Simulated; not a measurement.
# Se4In2Ag2, PBE: a self-consistent calculation at fixed positions

Program: an electronic-structure code (development build), plane waves with its own PAW datasets. The cell is a known structure type with other elements put in, at an estimated volume. It was generated, and needn't be a real material.

## Input

Lengths are in Å, energies in eV and positions fractional. Keys for the starting density, mixing and convergence are left out.

```yaml
crystal:
  lattice:
    - [0.0, 6.148503, 0.0]
    - [6.148503, 0.0, 0.0]
    - [3.074251, 3.074251, -6.027567]
  atoms:
    - { symbol: Se, position: [0.375, 0.375, 0.75] }
    - { symbol: Se, position: [0.625, 0.125, 0.25] }
    - { symbol: Se, position: [0.875, 0.875, 0.75] }
    - { symbol: Se, position: [0.125, 0.625, 0.25] }
    - { symbol: In, position: [0.5, 0.5, 0.0] }
    - { symbol: In, position: [0.25, 0.75, 0.5] }
    - { symbol: Ag, position: [0.0, 0.0, 0.0] }
    - { symbol: Ag, position: [0.75, 0.25, 0.5] }
kpoints:
  mp_grid: { grid: [4, 4, 3], shift: [0.5, 0.5, 0.0] }
magnetization:
  spin_polarized: false
scf:
  occupations: { method: fermi_dirac }
  lower_state_search: "off"
hamiltonian:
  pseudopotentials: { kind: paw }
  xc: pbe
basis:
  ecutwfc: 420
```

## Result

- Free energy: -48256.4905 eV per cell, -6032.0613 eV per atom (its zero depends on the PAW datasets)
- Energy extrapolated to zero smearing: -48256.4891 eV per cell
- Valence electrons: 128
- k-points at the start of the run: 16
- Spin: not polarised

Electrons near each atom are the smooth valence density's integral over a sphere (radii in Å: Se 1.40, In 1.40, Ag 1.40). The spheres may overlap, only waves up to 11 Å⁻¹ are summed, and the values aren't ionic charges.

| Atom | Electrons |
|---|---|
| Se 1 | 15.03 |
| Se 2 | 15.03 |
| Se 3 | 15.03 |
| Se 4 | 15.03 |
| In 5 | 11.45 |
| In 6 | 11.45 |
| Ag 7 | 18.07 |
| Ag 8 | 18.07 |

Long-wave Fourier components of the smooth valence density, as its integral over the cell times exp(-iG·r), in electrons:

| h k l | d, Å | Re | Im |
|---|---|---|---|
| 0 1 1 | 5.477 | 5.99 | 5.99 |
| 1 0 1 | 5.477 | 5.99 | -5.99 |
| 0 1 0 | 5.477 | 5.99 | -5.99 |
| 1 0 0 | 5.477 | 5.99 | 5.99 |
| 1 1 2 | 3.526 | 45.0 | -47.9 |
| 1 1 0 | 3.526 | 45.0 | 47.9 |
| 1 -1 1 | 3.526 | 45.0 | 47.9 |
| 1 -1 -1 | 3.526 | 45.0 | -47.9 |
| 0 1 2 | 3.364 | 5.48 | -5.48 |
| 1 0 2 | 3.364 | 5.48 | 5.48 |
| 0 1 -1 | 3.364 | 5.48 | 5.48 |
| 1 0 -1 | 3.364 | 5.48 | -5.48 |
| 0 2 1 | 3.074 | -3.09 | 0.00 |
| 2 0 1 | 3.074 | -3.09 | 0.00 |

This state isn't known to be the ground state.
